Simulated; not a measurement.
# Ca2B2Ni4Sc7As7, r2SCAN: a self-consistent calculation at fixed positions

Program: an electronic-structure code (development build), plane waves with its own PAW datasets. The cell is a stack of two films. It was generated, and needn't be a real material.

## Input

Lengths are in Å, energies in eV and positions fractional. Keys for the starting density, mixing and convergence are left out.

```yaml
crystal:
  lattice:
    - [3.85008, 0.011759, -0.071762]
    - [0.963849, 3.576015, -0.004657]
    - [-0.56475, 0.110449, 29.382181]
  atoms:
    - { symbol: Ca, position: [0.048897, 0.982929, 0.169111] }
    - { symbol: Ca, position: [0.384477, 0.325965, 0.028111] }
    - { symbol: B, position: [0.723053, 0.670107, 0.100919] }
    - { symbol: B, position: [0.727882, 0.658259, 0.240751] }
    - { symbol: Ni, position: [0.052267, 0.994093, 0.088798] }
    - { symbol: Ni, position: [0.394686, 0.334269, 0.230119] }
    - { symbol: Ni, position: [0.068653, 0.991456, 0.254786] }
    - { symbol: Ni, position: [0.387834, 0.331496, 0.109696] }
    - { symbol: Sc, position: [0.70092, 0.363079, 0.350611] }
    - { symbol: Sc, position: [0.184749, 0.885889, 0.448223] }
    - { symbol: Sc, position: [0.681569, 0.390227, 0.546195] }
    - { symbol: Sc, position: [0.185877, 0.871384, 0.645873] }
    - { symbol: Sc, position: [0.691178, 0.383455, 0.745935] }
    - { symbol: Sc, position: [0.194918, 0.879965, 0.846607] }
    - { symbol: Sc, position: [0.689028, 0.370168, 0.945377] }
    - { symbol: As, position: [0.192621, 0.887038, 0.348568] }
    - { symbol: As, position: [0.678813, 0.385601, 0.448731] }
    - { symbol: As, position: [0.194954, 0.880592, 0.547346] }
    - { symbol: As, position: [0.683489, 0.380052, 0.64539] }
    - { symbol: As, position: [0.182135, 0.887978, 0.744823] }
    - { symbol: As, position: [0.680587, 0.392767, 0.845719] }
    - { symbol: As, position: [0.193674, 0.870065, 0.94426] }
kpoints:
  mp_grid: { grid: [5, 5, 1], shift: [0.0, 0.0, 0.5] }
magnetization:
  spin_polarized: false
scf:
  occupations: { method: cold, width: 0.2701 }
  lower_state_search: "off"
hamiltonian:
  pseudopotentials: { kind: paw }
  xc: r2scan
basis:
  ecutwfc: 500
```

## Result

- Free energy: -76381.4129 eV per cell, -3471.8824 eV per atom (its zero depends on the PAW datasets)
- Energy extrapolated to zero smearing: -76381.4249 eV per cell
- Valence electrons: 280
- k-points at the start of the run: 13
- Spin: not polarised

Electrons near each atom are the smooth valence density's integral over a sphere (radii in Å: Ca 1.40, B 1.15, Ni 1.38, Sc 1.40, As 1.40). The spheres may overlap, only waves up to 11 Å⁻¹ are summed, and the values aren't ionic charges.

| Atom | Electrons |
|---|---|
| Ca 1 | 8.75 |
| Ca 2 | 8.67 |
| B 3 | 2.58 |
| B 4 | 2.50 |
| Ni 5 | 18.14 |
| Ni 6 | 17.86 |
| Ni 7 | 17.82 |
| Ni 8 | 18.09 |
| Sc 9 | 9.83 |
| Sc 10 | 9.85 |
| Sc 11 | 9.86 |
| Sc 12 | 9.85 |
| Sc 13 | 9.84 |
| Sc 14 | 9.86 |
| Sc 15 | 9.92 |
| As 16 | 14.51 |
| As 17 | 14.58 |
| As 18 | 14.56 |
| As 19 | 14.56 |
| As 20 | 14.55 |
| As 21 | 14.57 |
| As 22 | 14.57 |

Long-wave Fourier components of the smooth valence density, as its integral over the cell times exp(-iG·r), in electrons:

| h k l | d, Å | Re | Im |
|---|---|---|---|
| 0 0 1 | 29.366 | 6.01 | -17.1 |
| 0 0 2 | 14.683 | -9.80 | -12.2 |
| 0 0 3 | 9.789 | -10.3 | 0.24 |
| 0 0 4 | 7.341 | -5.20 | -3.69 |
| 0 0 5 | 5.873 | -18.9 | -10.2 |
| 0 0 6 | 4.894 | -36.6 | 8.89 |
| 0 0 7 | 4.195 | -24.3 | 42.6 |
| 1 0 0 | 3.712 | 5.16 | -37.2 |
| 1 0 -1 | 3.701 | 25.5 | -9.73 |
| 0 0 8 | 3.671 | 17.1 | 52.8 |
| 1 0 1 | 3.665 | -24.9 | -25.2 |
| 1 0 -2 | 3.632 | 8.03 | 7.12 |
| 0 1 0 | 3.573 | 19.2 | -23.0 |
| 1 0 2 | 3.567 | -22.3 | 5.25 |

This state isn't known to be the ground state.
